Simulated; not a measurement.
# TaPd3, a composed functional: a self-consistent calculation at fixed positions

Program: an electronic-structure code (development build), plane waves with its own PAW datasets. The cell is a known structure type with other elements put in, at an estimated volume. It was generated, and needn't be a real material.

## Input

Lengths are in Å, energies in eV and positions fractional. Keys for the starting density, mixing and convergence are left out.

```yaml
crystal:
  lattice:
    - [0.0, 3.835999, 0.0]
    - [3.835999, 0.0, 0.0]
    - [1.917999, 1.917999, -4.264318]
  atoms:
    - { symbol: Ta, position: [0.5, 0.5, 0.0] }
    - { symbol: Pd, position: [0.0, 0.0, 0.0] }
    - { symbol: Pd, position: [0.75, 0.25, 0.5] }
    - { symbol: Pd, position: [0.25, 0.75, 0.5] }
kpoints:
  mp_grid: { grid: [3, 3, 3], shift: [0, 0, 0] }
magnetization:
  spin_polarized: false
scf:
  occupations: { method: fermi_dirac }
hamiltonian:
  pseudopotentials: { kind: paw }
  xc:
    exchange: pbe
    correlation: pbe
    exx: { coeff: 0.182, omega: 0.292 }
basis:
  ecutwfc: 420
```

## Result

The hybrid ran on the mesh above. Its free energy and density were then corrected to a 5×5×4 mesh, by adding the change that a PBE run showed between the two meshes.

- Free energy: -30858.4534 eV per cell, -7714.6133 eV per atom (its zero depends on the PAW datasets)
- Valence electrons: 67
- k-points at the start of the run: 6
- Spin: not polarised

Electrons near each atom are the smooth valence density's integral over a sphere (radii in Å: Ta 1.40, Pd 1.40). The spheres may overlap, only waves up to 11 Å⁻¹ are summed, and the values aren't ionic charges.

| Atom | Electrons |
|---|---|
| Ta 1 | 10.95 |
| Pd 2 | 17.54 |
| Pd 3 | 17.48 |
| Pd 4 | 17.48 |

Long-wave Fourier components of the smooth valence density, as its integral over the cell times exp(-iG·r), in electrons:

| h k l | d, Å | Re | Im |
|---|---|---|---|
| 0 0 1 | 4.264 | -5.56 | 0.00 |
| 0 1 0 | 3.498 | 5.42 | 0.00 |
| 0 1 1 | 3.498 | 5.42 | 0.00 |
| 1 0 0 | 3.498 | 5.42 | 0.00 |
| 1 0 1 | 3.498 | 5.42 | 0.00 |
| 1 -1 0 | 2.712 | -5.03 | 0.00 |
| 1 1 1 | 2.712 | -5.03 | 0.00 |
| 1 1 0 | 2.289 | 31.0 | 0.00 |
| 1 1 2 | 2.289 | 31.0 | 0.00 |
| 1 -1 1 | 2.289 | 31.0 | 0.00 |
| 1 -1 -1 | 2.289 | 31.0 | 0.00 |
| 0 1 2 | 2.284 | 4.53 | 0.00 |
| 0 1 -1 | 2.284 | 4.53 | 0.00 |
| 1 0 2 | 2.284 | 4.53 | 0.00 |

This state isn't known to be the ground state.
